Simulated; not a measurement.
# F2O2K, a composed functional: a self-consistent calculation at fixed positions

Program: an electronic-structure code (development build), plane waves with its own PAW datasets. The cell is a crystal's, with a point defect. It was generated, and needn't be a real material.

## Input

Lengths are in Å, energies in eV and positions fractional. Keys for the starting density, mixing and convergence are left out.

```yaml
crystal:
  lattice:
    - [1.284503, -3.933572, 0.03521]
    - [0.02602, 2.217544, -3.56307]
    - [5.543072, 3.99617, -0.045661]
  atoms:
    - { symbol: F, position: [0.340284, 0.646571, 0.06224] }
    - { symbol: F, position: [0.614786, 0.337816, 0.942265] }
    - { symbol: O, position: [0.102314, 0.899086, 0.305666] }
    - { symbol: O, position: [0.899744, 0.122003, 0.69929] }
    - { symbol: K, position: [0.490551, 0.481305, 0.506273] }
kpoints:
  mp_grid: { grid: [5, 5, 3], shift: [0.5, 0.5, 0.5] }
magnetization:
  spin_polarized: false
scf:
  occupations: { method: fermi_dirac }
  lower_state_search: "off"
hamiltonian:
  pseudopotentials: { kind: paw }
  xc:
    exchange: { pbe: { weight: 1.0, kappa: 0.981, mu: 0.2082 } }
    correlation: pbe
basis:
  ecutwfc: 420
```

## Result

- Free energy: -4272.2120 eV per cell, -854.4424 eV per atom (its zero depends on the PAW datasets)
- Energy extrapolated to zero smearing: -4271.9126 eV per cell
- Valence electrons: 35
- k-points at the start of the run: 38
- Spin: not polarised

Electrons near each atom are the smooth valence density's integral over a sphere (radii in Å: F 0.96, O 0.95, K 1.40). The spheres may overlap, only waves up to 11 Å⁻¹ are summed, and the values aren't ionic charges.

| Atom | Electrons |
|---|---|
| F 1 | 6.33 |
| F 2 | 6.33 |
| O 3 | 5.12 |
| O 4 | 5.13 |
| K 5 | 7.87 |

Long-wave Fourier components of the smooth valence density, as its integral over the cell times exp(-iG·r), in electrons:

| h k l | d, Å | Re | Im |
|---|---|---|---|
| 0 0 1 | 6.376 | 1.19 | 0.18 |
| 1 -1 -1 | 3.559 | -4.75 | -0.03 |
| 0 1 0 | 3.542 | -5.12 | -1.47 |
| 1 0 0 | 3.511 | -5.63 | -1.43 |
| 0 1 1 | 3.401 | 6.37 | 0.09 |
| 1 -1 0 | 3.376 | 4.79 | -0.46 |
| 1 0 -1 | 3.330 | 4.60 | 0.00 |
| 0 0 2 | 3.188 | 6.38 | -0.43 |
| 1 -1 -2 | 2.894 | -10.4 | -1.56 |
| 1 0 1 | 2.872 | -11.1 | -0.90 |
| 0 1 -1 | 2.861 | -10.9 | 0.58 |
| 0 1 2 | 2.650 | -10.7 | 0.61 |
| 1 -1 1 | 2.620 | -10.9 | 0.18 |
| 1 0 -2 | 2.595 | -11.5 | -0.71 |

This state isn't known to be the ground state.
